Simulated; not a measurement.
# Li2Mn4Ga8, PBEsol: a self-consistent calculation at fixed positions

Program: an electronic-structure code (development build), plane waves with its own PAW datasets. The cell is a known structure type with other elements put in, at an estimated volume. It was generated, and needn't be a real material.

## Input

Lengths are in Å, energies in eV and positions fractional. Keys for the starting density, mixing and convergence are left out.

```yaml
crystal:
  lattice:
    - [0.0, 4.76587527, 4.76587527]
    - [4.76587527, 0.0, 4.76587527]
    - [4.76587527, 4.76587527, 0.0]
  atoms:
    - { symbol: Li, position: [0.125, 0.125, 0.125] }
    - { symbol: Li, position: [0.875, 0.875, 0.875] }
    - { symbol: Mn, position: [0.5, 0.5, 0.5], spin: 4.5 }
    - { symbol: Mn, position: [0.0, 0.5, 0.5], spin: 4.5 }
    - { symbol: Mn, position: [0.5, 0.5, 0.0], spin: 4.5 }
    - { symbol: Mn, position: [0.5, 0.0, 0.5], spin: 4.5 }
    - { symbol: Ga, position: [0.262, 0.262, 0.262] }
    - { symbol: Ga, position: [0.286, 0.738, 0.738] }
    - { symbol: Ga, position: [0.262, 0.262, 0.714] }
    - { symbol: Ga, position: [0.738, 0.286, 0.738] }
    - { symbol: Ga, position: [0.714, 0.262, 0.262] }
    - { symbol: Ga, position: [0.738, 0.738, 0.738] }
    - { symbol: Ga, position: [0.262, 0.714, 0.262] }
    - { symbol: Ga, position: [0.738, 0.738, 0.286] }
kpoints:
  mp_grid: { grid: [3, 3, 3], shift: [0.0, 0.0, 0.0] }
magnetization:
  spin_polarized: true
scf:
  occupations: { method: gaussian, width: 0.2655 }
hamiltonian:
  pseudopotentials: { kind: paw }
  xc: pbesol
basis:
  ecutwfc: 420
```

## Result

- Free energy: -45815.4954 eV per cell, -3272.5354 eV per atom (its zero depends on the PAW datasets)
- Energy extrapolated to zero smearing: -45815.3221 eV per cell
- Valence electrons: 170
- k-points at the start of the run: 4
- Spin: collinear
- Total spin moment of the cell: about 7.0 μB

Electrons near each atom are the smooth valence density's integral over a sphere (radii in Å: Li 1.40, Mn 1.40, Ga 1.40). The spheres may overlap, only waves up to 11 Å⁻¹ are summed, and the values aren't ionic charges. The spin moments are the program's own, from other spheres that don't overlap.

| Atom | Electrons | Spin moment, μB |
|---|---|---|
| Li 1 | 3.14 | 0.00 |
| Li 2 | 3.14 | 0.00 |
| Mn 3 | 15.19 | 1.74 |
| Mn 4 | 15.19 | 1.74 |
| Mn 5 | 15.19 | 1.74 |
| Mn 6 | 15.19 | 1.74 |
| Ga 7 | 12.42 | -0.03 |
| Ga 8 | 12.42 | -0.03 |
| Ga 9 | 12.42 | -0.03 |
| Ga 10 | 12.42 | -0.03 |
| Ga 11 | 12.42 | -0.03 |
| Ga 12 | 12.42 | -0.03 |
| Ga 13 | 12.42 | -0.03 |
| Ga 14 | 12.42 | -0.03 |

Long-wave Fourier components of the smooth valence density, as its integral over the cell times exp(-iG·r), in electrons:

| h k l | d, Å | Re | Im |
|---|---|---|---|
| 0 0 1 | 5.503 | -33.5 | 0.00 |
| 0 1 0 | 5.503 | -33.5 | 0.00 |
| 1 0 0 | 5.503 | -33.5 | 0.00 |
| 1 1 1 | 5.503 | 33.5 | 0.00 |
| 0 1 -1 | 3.370 | 5.53 | 0.00 |
| 1 0 -1 | 3.370 | 5.53 | 0.00 |
| 1 1 2 | 3.370 | -5.53 | 0.00 |
| 1 -1 0 | 3.370 | 5.53 | 0.00 |
| 1 2 1 | 3.370 | -5.53 | 0.00 |
| 2 1 1 | 3.370 | -5.53 | 0.00 |
| 0 1 2 | 2.874 | -20.1 | 0.00 |
| 0 2 1 | 2.874 | -20.1 | 0.00 |
| 1 0 2 | 2.874 | -20.1 | 0.00 |
| 1 1 -1 | 2.874 | 20.1 | 0.00 |

This state isn't known to be the ground state.
